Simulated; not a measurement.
# Mo5Se8GaCs2F6Na, RPBE: a self-consistent calculation at fixed positions

Program: an electronic-structure code (development build), plane waves with its own PAW datasets. The cell is a stack of two films. It was generated, and needn't be a real material.

## Input

Lengths are in Å, energies in eV and positions fractional. Keys for the starting density, mixing and convergence are left out.

```yaml
crystal:
  lattice:
    - [6.988664, 0.000442, -0.003133]
    - [3.494714, 6.05369, -0.007634]
    - [-0.005524, -0.012352, 12.246677]
  atoms:
    - { symbol: Mo, position: [0.626425, 0.931545, 0.475414] }
    - { symbol: Mo, position: [0.218866, 0.909468, 0.484081] }
    - { symbol: Mo, position: [0.489507, 0.806092, 0.259723] }
    - { symbol: Mo, position: [0.641602, 0.53313, 0.464534] }
    - { symbol: Se, position: [0.311915, 0.614426, 0.341937] }
    - { symbol: Se, position: [0.852021, 0.614597, 0.33967] }
    - { symbol: Se, position: [0.16734, 0.478056, 0.099658] }
    - { symbol: Se, position: [0.318346, 0.163921, 0.351886] }
    - { symbol: Se, position: [0.633591, 0.93381, 0.065483] }
    - { symbol: Se, position: [0.188742, 0.932667, 0.074204] }
    - { symbol: Se, position: [0.83456, 0.113718, 0.370772] }
    - { symbol: Se, position: [0.624306, 0.500672, 0.082587] }
    - { symbol: Ga, position: [0.840794, 0.118353, 0.142924] }
    - { symbol: Cs, position: [0.942085, 0.940253, 0.805453] }
    - { symbol: Cs, position: [0.294017, 0.291018, 0.6285] }
    - { symbol: Mo, position: [0.653176, 0.604781, 0.715141] }
    - { symbol: F, position: [0.485802, 0.909242, 0.805635] }
    - { symbol: F, position: [0.957063, 0.446065, 0.800848] }
    - { symbol: F, position: [0.777459, 0.302448, 0.606024] }
    - { symbol: F, position: [0.320093, 0.769695, 0.622168] }
    - { symbol: F, position: [0.80969, 0.754035, 0.612952] }
    - { symbol: F, position: [0.466433, 0.476314, 0.801996] }
    - { symbol: Na, position: [0.329199, 0.269815, 0.90288] }
kpoints:
  mp_grid: { grid: [3, 3, 2], shift: [0.0, 0.0, 0.5] }
magnetization:
  spin_polarized: false
scf:
  occupations: { method: fermi_dirac }
  lower_state_search: "off"
hamiltonian:
  pseudopotentials: { kind: paw }
  xc: rpbe
basis:
  ecutwfc: 420
```

## Result

- Free energy: -90120.6259 eV per cell, -3918.2881 eV per atom (its zero depends on the PAW datasets)
- Energy extrapolated to zero smearing: -90120.3327 eV per cell
- Valence electrons: 280
- k-points at the start of the run: 9
- Spin: not polarised

Electrons near each atom are the smooth valence density's integral over a sphere (radii in Å: Mo 1.40, Se 1.40, Ga 1.40, Cs 1.40, F 0.96, Na 1.40). The spheres may overlap, only waves up to 11 Å⁻¹ are summed, and the values aren't ionic charges.

| Atom | Electrons |
|---|---|
| Mo 1 | 12.70 |
| Mo 2 | 12.75 |
| Mo 3 | 12.64 |
| Mo 4 | 12.65 |
| Se 5 | 15.16 |
| Se 6 | 15.28 |
| Se 7 | 14.67 |
| Se 8 | 15.18 |
| Se 9 | 14.87 |
| Se 10 | 14.98 |
| Se 11 | 15.00 |
| Se 12 | 14.86 |
| Ga 13 | 12.06 |
| Cs 14 | 6.71 |
| Cs 15 | 6.73 |
| Mo 16 | 12.31 |
| F 17 | 6.67 |
| F 18 | 6.68 |
| F 19 | 6.68 |
| F 20 | 6.76 |
| F 21 | 6.72 |
| F 22 | 6.67 |
| Na 23 | 8.26 |

Long-wave Fourier components of the smooth valence density, as its integral over the cell times exp(-iG·r), in electrons:

| h k l | d, Å | Re | Im |
|---|---|---|---|
| 0 0 1 | 12.247 | -22.5 | -44.9 |
| 0 0 2 | 6.123 | 6.67 | 0.53 |
| 0 1 0 | 6.053 | 1.70 | 26.6 |
| 1 1 0 | 6.053 | -0.12 | -28.7 |
| 1 0 0 | 6.052 | -34.2 | 12.6 |
| 0 1 -1 | 5.431 | -5.79 | 0.76 |
| 1 1 -1 | 5.430 | -5.30 | 23.3 |
| 1 0 1 | 5.426 | 1.49 | -12.9 |
| 1 0 -1 | 5.425 | 10.4 | -9.14 |
| 1 1 1 | 5.423 | 1.24 | 9.55 |
| 0 1 1 | 5.422 | 2.60 | -28.5 |
| 0 1 -2 | 4.309 | 13.6 | -4.29 |
| 1 1 -2 | 4.309 | 12.8 | 20.6 |
| 1 0 2 | 4.305 | 9.27 | -6.74 |

This state isn't known to be the ground state.
